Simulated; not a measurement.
# Ba4Si4Zn4, r2SCAN: a self-consistent calculation at fixed positions

Program: an electronic-structure code (development build), plane waves with its own PAW datasets. The cell is a slab in vacuum. It was generated, and needn't be a real material.

## Input

Lengths are in Å, energies in eV and positions fractional. Keys for the starting density, mixing and convergence are left out.

```yaml
crystal:
  lattice:
    - [9.895425, 0.0, 0.0]
    - [0.038945, -4.414281, 0.0]
    - [0.0, 0.0, 23.48774565]
  atoms:
    - { symbol: Ba, position: [0.000764, 0.251705, 0.41706364] }
    - { symbol: Ba, position: [0.99601, 0.765784, 0.58329328] }
    - { symbol: Ba, position: [0.502083, 0.266084, 0.41695644] }
    - { symbol: Ba, position: [0.496067, 0.76422, 0.58138121] }
    - { symbol: Si, position: [0.249118, 0.757274, 0.47446948] }
    - { symbol: Si, position: [0.251836, 0.272517, 0.63810916] }
    - { symbol: Si, position: [0.748914, 0.758812, 0.36189084] }
    - { symbol: Si, position: [0.745179, 0.26309, 0.52792633] }
    - { symbol: Zn, position: [0.751008, 0.764303, 0.47369485] }
    - { symbol: Zn, position: [0.743324, 0.266781, 0.63592712] }
    - { symbol: Zn, position: [0.247585, 0.761888, 0.36741525] }
    - { symbol: Zn, position: [0.243918, 0.255928, 0.52745697] }
kpoints:
  mp_grid: { grid: [2, 4, 1], shift: [0.5, 0.5, 0.0] }
magnetization:
  spin_polarized: false
scf:
  occupations: { method: methfessel_paxton, width: 0.0702 }
  lower_state_search: "off"
hamiltonian:
  pseudopotentials: { kind: paw }
  xc: r2scan
efield:
  axis: 3
  dipole_correction: true
  amplitude: -0.038
basis:
  ecutwfc: 500
```

## Result

- Free energy: -39715.0133 eV per cell, -3309.5844 eV per atom (its zero depends on the PAW datasets)
- Energy extrapolated to zero smearing: -39715.0161 eV per cell
- Valence electrons: 104
- k-points at the start of the run: 4
- Spin: not polarised

Electrons near each atom are the smooth valence density's integral over a sphere (radii in Å: Ba 1.40, Si 1.40, Zn 1.40). The spheres may overlap, only waves up to 11 Å⁻¹ are summed, and the values aren't ionic charges.

| Atom | Electrons |
|---|---|
| Ba 1 | 7.33 |
| Ba 2 | 7.33 |
| Ba 3 | 7.34 |
| Ba 4 | 7.34 |
| Si 5 | 3.21 |
| Si 6 | 2.84 |
| Si 7 | 2.84 |
| Si 8 | 3.20 |
| Zn 9 | 11.27 |
| Zn 10 | 11.01 |
| Zn 11 | 11.03 |
| Zn 12 | 11.28 |

Long-wave Fourier components of the smooth valence density, as its integral over the cell times exp(-iG·r), in electrons:

| h k l | d, Å | Re | Im |
|---|---|---|---|
| 0 0 1 | 23.488 | -86.0 | 0.26 |
| 0 0 2 | 11.744 | 43.6 | -0.14 |
| 1 0 0 | 9.895 | 0.04 | 0.08 |
| 1 0 1 | 9.119 | -8.95 | -0.27 |
| 1 0 -1 | 9.119 | 8.70 | 0.48 |
| 0 0 3 | 7.829 | -2.07 | -0.24 |
| 1 0 2 | 7.567 | 10.5 | 0.07 |
| 1 0 -2 | 7.567 | -9.91 | -0.88 |
| 1 0 3 | 6.140 | -2.00 | 0.09 |
| 1 0 -3 | 6.140 | 1.19 | 0.57 |
| 0 0 4 | 5.872 | -18.6 | 0.38 |
| 1 0 4 | 5.050 | -12.4 | 0.13 |
| 1 0 -4 | 5.050 | 13.2 | 0.41 |
| 2 0 0 | 4.947 | -26.6 | -1.62 |

This state isn't known to be the ground state.
